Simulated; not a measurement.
# Au10K2, r2SCAN: a self-consistent calculation at fixed positions

Program: an electronic-structure code (development build), plane waves with its own PAW datasets. The cell is strained, with displaced atoms. It was generated, and needn't be a real material.

## Input

Lengths are in Å, energies in eV and positions fractional. Keys for the starting density, mixing and convergence are left out.

```yaml
crystal:
  lattice:
    - [2.891073, 4.869092, 0.01444]
    - [-2.932345, 4.892921, -0.131271]
    - [0.2307, -0.106795, 9.179065]
  atoms:
    - { symbol: Au, position: [0.50017, 0.50765, 0.256003] }
    - { symbol: Au, position: [0.471324, 0.49468, 0.755321] }
    - { symbol: Au, position: [0.483448, 0.030158, 0.24062] }
    - { symbol: Au, position: [0.490025, 0.027531, 0.743933] }
    - { symbol: Au, position: [0.004152, 0.521179, 0.255294] }
    - { symbol: Au, position: [0.993399, 0.490735, 0.761599] }
    - { symbol: Au, position: [0.337829, 0.34816, 0.008424] }
    - { symbol: Au, position: [0.293514, 0.338053, 0.500036] }
    - { symbol: Au, position: [0.668277, 0.642209, 0.990978] }
    - { symbol: Au, position: [0.698535, 0.639804, 0.485455] }
    - { symbol: K, position: [0.979853, 0.024427, 0.998592] }
    - { symbol: K, position: [0.996159, 0.019222, 0.49915] }
kpoints:
  mp_grid: { grid: [4, 4, 2], shift: [0.5, 0.0, 0.5] }
magnetization:
  spin_polarized: false
scf:
  occupations: { method: fermi_dirac }
  lower_state_search: "off"
hamiltonian:
  pseudopotentials: { kind: paw }
  xc: r2scan
basis:
  ecutwfc: 500
```

## Result

- Free energy: -134721.9750 eV per cell, -11226.8312 eV per atom (its zero depends on the PAW datasets)
- Energy extrapolated to zero smearing: -134721.9283 eV per cell
- Valence electrons: 208
- k-points at the start of the run: 16
- Spin: not polarised

Electrons near each atom are the smooth valence density's integral over a sphere (radii in Å: Au 1.40, K 1.40). The spheres may overlap, only waves up to 11 Å⁻¹ are summed, and the values aren't ionic charges.

| Atom | Electrons |
|---|---|
| Au 1 | 17.92 |
| Au 2 | 17.92 |
| Au 3 | 17.85 |
| Au 4 | 17.85 |
| Au 5 | 17.94 |
| Au 6 | 17.90 |
| Au 7 | 17.91 |
| Au 8 | 17.89 |
| Au 9 | 17.87 |
| Au 10 | 17.89 |
| K 11 | 7.88 |
| K 12 | 7.89 |

Long-wave Fourier components of the smooth valence density, as the integral over the cell of the density times exp(-iG·r), in electrons:

| h k l | d, Å | Re | Im |
|---|---|---|---|
| 0 0 1 | 9.168 | 1.03 | -1.55 |
| 0 1 0 | 5.014 | -55.6 | -8.06 |
| 1 0 0 | 4.981 | -42.6 | -4.04 |
| 1 1 0 | 4.880 | -48.4 | 3.74 |
| 0 0 2 | 4.584 | -17.1 | 5.53 |
| 0 1 -1 | 4.505 | -4.53 | -0.53 |
| 1 0 1 | 4.435 | -5.18 | 1.75 |
| 1 1 -1 | 4.350 | 5.70 | 1.60 |
| 1 0 -1 | 4.321 | -7.00 | 0.56 |
| 0 1 1 | 4.301 | 2.68 | 1.05 |
| 1 1 1 | 4.267 | 5.52 | 2.27 |
| 0 1 -2 | 3.480 | 11.4 | 8.95 |
| 1 0 2 | 3.426 | 11.3 | 7.82 |
| 1 1 -2 | 3.381 | 6.61 | -7.97 |

This state isn't known to be the ground state.
